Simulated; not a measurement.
# Sb3AuHf2, a composed functional: a self-consistent calculation at fixed positions

Program: an electronic-structure code (development build), plane waves with its own PAW datasets. The cell is disordered. It was generated, and needn't be a real material.

## Input

Lengths are in Å, energies in eV and positions fractional. Keys for the starting density, mixing and convergence are left out.

```yaml
crystal:
  lattice:
    - [5.209908, 1.26106, 0.129813]
    - [-0.4041, 5.603184, 0.051354]
    - [-0.872188, -0.896896, 5.268693]
  atoms:
    - { symbol: Sb, position: [0.692373, 0.421776, 0.112971] }
    - { symbol: Au, position: [0.689712, 0.964004, 0.817198] }
    - { symbol: Hf, position: [0.142423, 0.217537, 0.823564] }
    - { symbol: Hf, position: [0.375343, 0.585908, 0.544089] }
    - { symbol: Sb, position: [0.394112, 0.056201, 0.333605] }
    - { symbol: Sb, position: [0.913331, 0.921441, 0.321112] }
kpoints:
  mp_grid: { grid: [4, 3, 4], shift: [0.0, 0.5, 0.0] }
magnetization:
  spin_polarized: false
scf:
  occupations: { method: fermi_dirac }
  lower_state_search: "off"
hamiltonian:
  pseudopotentials: { kind: paw }
  xc: { exchange: { b88: 0.14, rpw86: 0.86 }, correlation: lyp }
basis:
  ecutwfc: 420
```

## Result

- Free energy: -64338.9332 eV per cell, -10723.1555 eV per atom (its zero depends on the PAW datasets)
- Energy extrapolated to zero smearing: -64338.8437 eV per cell
- Valence electrons: 116
- k-points at the start of the run: 26
- Spin: not polarised

Electrons near each atom are the smooth valence density's integral over a sphere (radii in Å: Sb 1.40, Au 1.40, Hf 1.40). The spheres may overlap, only waves up to 11 Å⁻¹ are summed, and the values aren't ionic charges.

| Atom | Electrons |
|---|---|
| Sb 1 | 13.16 |
| Au 2 | 17.94 |
| Hf 3 | 23.82 |
| Hf 4 | 23.82 |
| Sb 5 | 13.34 |
| Sb 6 | 13.27 |

Long-wave Fourier components of the smooth valence density, as its integral over the cell times exp(-iG·r), in electrons:

| h k l | d, Å | Re | Im |
|---|---|---|---|
| 0 1 0 | 5.501 | 12.8 | -11.1 |
| 0 0 1 | 5.296 | -7.09 | 11.0 |
| 1 0 0 | 5.227 | -11.3 | -8.00 |
| 1 1 0 | 4.095 | 1.90 | -0.03 |
| 0 1 -1 | 4.066 | -2.29 | -22.3 |
| 1 0 -1 | 4.039 | 2.79 | 16.8 |
| 1 1 -1 | 3.624 | -20.8 | 0.31 |
| 0 1 1 | 3.606 | 17.1 | -20.2 |
| 1 -1 0 | 3.544 | 23.2 | 22.3 |
| 1 0 1 | 3.467 | 24.8 | 23.1 |
| 1 -1 -1 | 2.981 | 33.6 | -21.2 |
| 1 1 1 | 2.955 | -13.7 | -24.8 |
| 1 -1 1 | 2.911 | -33.7 | -0.75 |
| 0 2 0 | 2.751 | 17.8 | -7.71 |

This state isn't known to be the ground state.
